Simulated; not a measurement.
# Ga8Hf4, r2SCAN: a self-consistent calculation at fixed positions

Program: an electronic-structure code (development build), plane waves with its own PAW datasets. The cell is a slab in vacuum. It was generated, and needn't be a real material.

## Input

Lengths are in Å, energies in eV and positions fractional. Keys for the starting density, mixing and convergence are left out.

```yaml
crystal:
  lattice:
    - [4.005498, 0.0, 0.0]
    - [0.050863, -3.976536, 0.0]
    - [0.0, 0.0, 20.178119]
  atoms:
    - { symbol: Ga, position: [0.27778, 0.439398, 0.157506] }
    - { symbol: Ga, position: [0.87397, 0.280535, 0.465203] }
    - { symbol: Ga, position: [0.387944, 0.918606, 0.471778] }
    - { symbol: Ga, position: [0.9246, 0.932434, 0.154855] }
    - { symbol: Ga, position: [0.846094, 0.885424, 0.574194] }
    - { symbol: Ga, position: [0.871305, 0.425389, 0.255429] }
    - { symbol: Ga, position: [0.892884, 0.40324, 0.051638] }
    - { symbol: Ga, position: [0.930136, 0.955084, 0.351377] }
    - { symbol: Hf, position: [0.36063, 0.389212, 0.366212] }
    - { symbol: Hf, position: [0.409314, 0.886754, 0.063645] }
    - { symbol: Hf, position: [0.408262, 0.84048, 0.258617] }
    - { symbol: Hf, position: [0.328886, 0.319272, 0.561743] }
kpoints:
  mp_grid: { grid: [5, 5, 1], shift: [0.5, 0.5, 0.0] }
magnetization:
  spin_polarized: false
scf:
  occupations: { method: fermi_dirac, width: 0.0152 }
  lower_state_search: "off"
hamiltonian:
  pseudopotentials: { kind: paw }
  xc: r2scan
basis:
  ecutwfc: 500
```

## Result

- Free energy: -93253.8977 eV per cell, -7771.1581 eV per atom (its zero depends on the PAW datasets)
- Energy extrapolated to zero smearing: -93253.8960 eV per cell
- Valence electrons: 208
- k-points at the start of the run: 13
- Spin: not polarised

Electrons near each atom are the smooth valence density's integral over a sphere (radii in Å: Ga 1.40, Hf 1.40). The spheres may overlap, only waves up to 11 Å⁻¹ are summed, and the values aren't ionic charges.

| Atom | Electrons |
|---|---|
| Ga 1 | 12.44 |
| Ga 2 | 12.36 |
| Ga 3 | 12.43 |
| Ga 4 | 12.36 |
| Ga 5 | 12.13 |
| Ga 6 | 12.38 |
| Ga 7 | 12.10 |
| Ga 8 | 12.39 |
| Hf 9 | 24.13 |
| Hf 10 | 23.94 |
| Hf 11 | 24.25 |
| Hf 12 | 24.07 |

Long-wave Fourier components of the smooth valence density, as its integral over the cell times exp(-iG·r), in electrons:

| h k l | d, Å | Re | Im |
|---|---|---|---|
| 0 0 1 | 20.178 | -37.0 | -93.1 |
| 0 0 2 | 10.089 | 22.4 | -26.1 |
| 0 0 3 | 6.726 | -3.69 | 1.06 |
| 0 0 4 | 5.045 | 1.22 | -51.6 |
| 0 0 5 | 4.036 | 1.08 | -0.88 |
| 1 0 0 | 4.005 | -19.3 | -33.3 |
| 0 1 0 | 3.977 | 9.00 | -6.55 |
| 1 0 1 | 3.929 | -10.8 | 18.3 |
| 1 0 -1 | 3.929 | 19.5 | 0.74 |
| 0 1 1 | 3.901 | 15.0 | 26.6 |
| 0 1 -1 | 3.901 | -7.06 | 30.4 |
| 1 0 2 | 3.723 | -6.63 | -5.79 |
| 1 0 -2 | 3.723 | -0.44 | -0.77 |
| 0 1 2 | 3.700 | 16.4 | -29.3 |

This state isn't known to be the ground state.
